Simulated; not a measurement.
# Sc2F6, r2SCAN: a self-consistent calculation at fixed positions

Program: an electronic-structure code (development build), plane waves with its own PAW datasets. The cell is a slab in vacuum. It was generated, and needn't be a real material.

## Input

Lengths are in Å, energies in eV and positions fractional. Keys for the starting density, mixing and convergence are left out.

```yaml
crystal:
  lattice:
    - [5.610409, 0.0, 0.0]
    - [-2.519044, -8.697771, 0.0]
    - [0.0, 0.0, 18.5932432]
  atoms:
    - { symbol: Sc, position: [0.203123, 0.6305, 0.54284468] }
    - { symbol: Sc, position: [0.56501, 0.335949, 0.46998856] }
    - { symbol: F, position: [0.817238, 0.231081, 0.46903323] }
    - { symbol: F, position: [0.858827, 0.53721, 0.49703819] }
    - { symbol: F, position: [0.863592, 0.946589, 0.49533225] }
    - { symbol: F, position: [0.341951, 0.472878, 0.48046416] }
    - { symbol: F, position: [0.278654, 0.1727, 0.45764601] }
    - { symbol: F, position: [0.299946, 0.763833, 0.45715532] }
kpoints:
  mp_grid: { grid: [4, 2, 1], shift: [0.0, 0.0, 0.0] }
magnetization:
  spin_polarized: false
scf:
  occupations: { method: gaussian, width: 0.067 }
  lower_state_search: "off"
hamiltonian:
  pseudopotentials: { kind: paw }
  xc: r2scan
efield:
  axis: 3
  dipole_correction: true
basis:
  ecutwfc: 500
```

## Result

- Free energy: -9143.5939 eV per cell, -1142.9492 eV per atom (its zero depends on the PAW datasets)
- Energy extrapolated to zero smearing: -9143.5834 eV per cell
- Valence electrons: 64
- k-points at the start of the run: 6
- Spin: not polarised

Electrons near each atom are the smooth valence density's integral over a sphere (radii in Å: Sc 1.40, F 0.96). The spheres may overlap, only waves up to 11 Å⁻¹ are summed, and the values aren't ionic charges.

| Atom | Electrons |
|---|---|
| Sc 1 | 9.43 |
| Sc 2 | 10.05 |
| F 3 | 6.69 |
| F 4 | 6.72 |
| F 5 | 6.51 |
| F 6 | 6.74 |
| F 7 | 6.70 |
| F 8 | 6.61 |

Long-wave Fourier components of the smooth valence density, as its integral over the cell times exp(-iG·r), in electrons:

| h k l | d, Å | Re | Im |
|---|---|---|---|
| 0 0 1 | 18.593 | -62.1 | -5.67 |
| 0 0 2 | 9.297 | 56.8 | 11.0 |
| 0 1 0 | 8.698 | -13.3 | -4.61 |
| 0 1 1 | 7.878 | 8.59 | 3.40 |
| 0 1 -1 | 7.878 | 17.4 | 5.79 |
| 0 1 2 | 6.351 | -3.75 | -2.37 |
| 0 1 -2 | 6.351 | -20.3 | -6.62 |
| 0 0 3 | 6.198 | -49.0 | -15.5 |
| 1 0 0 | 5.389 | -0.67 | -6.73 |
| 1 -1 0 | 5.286 | -5.83 | -1.42 |
| 1 0 1 | 5.176 | 0.51 | 8.65 |
| 1 0 -1 | 5.176 | 0.54 | 3.46 |
| 1 -1 1 | 5.085 | 3.50 | 0.09 |
| 1 -1 -1 | 5.085 | 7.31 | 2.74 |

This state isn't known to be the ground state.
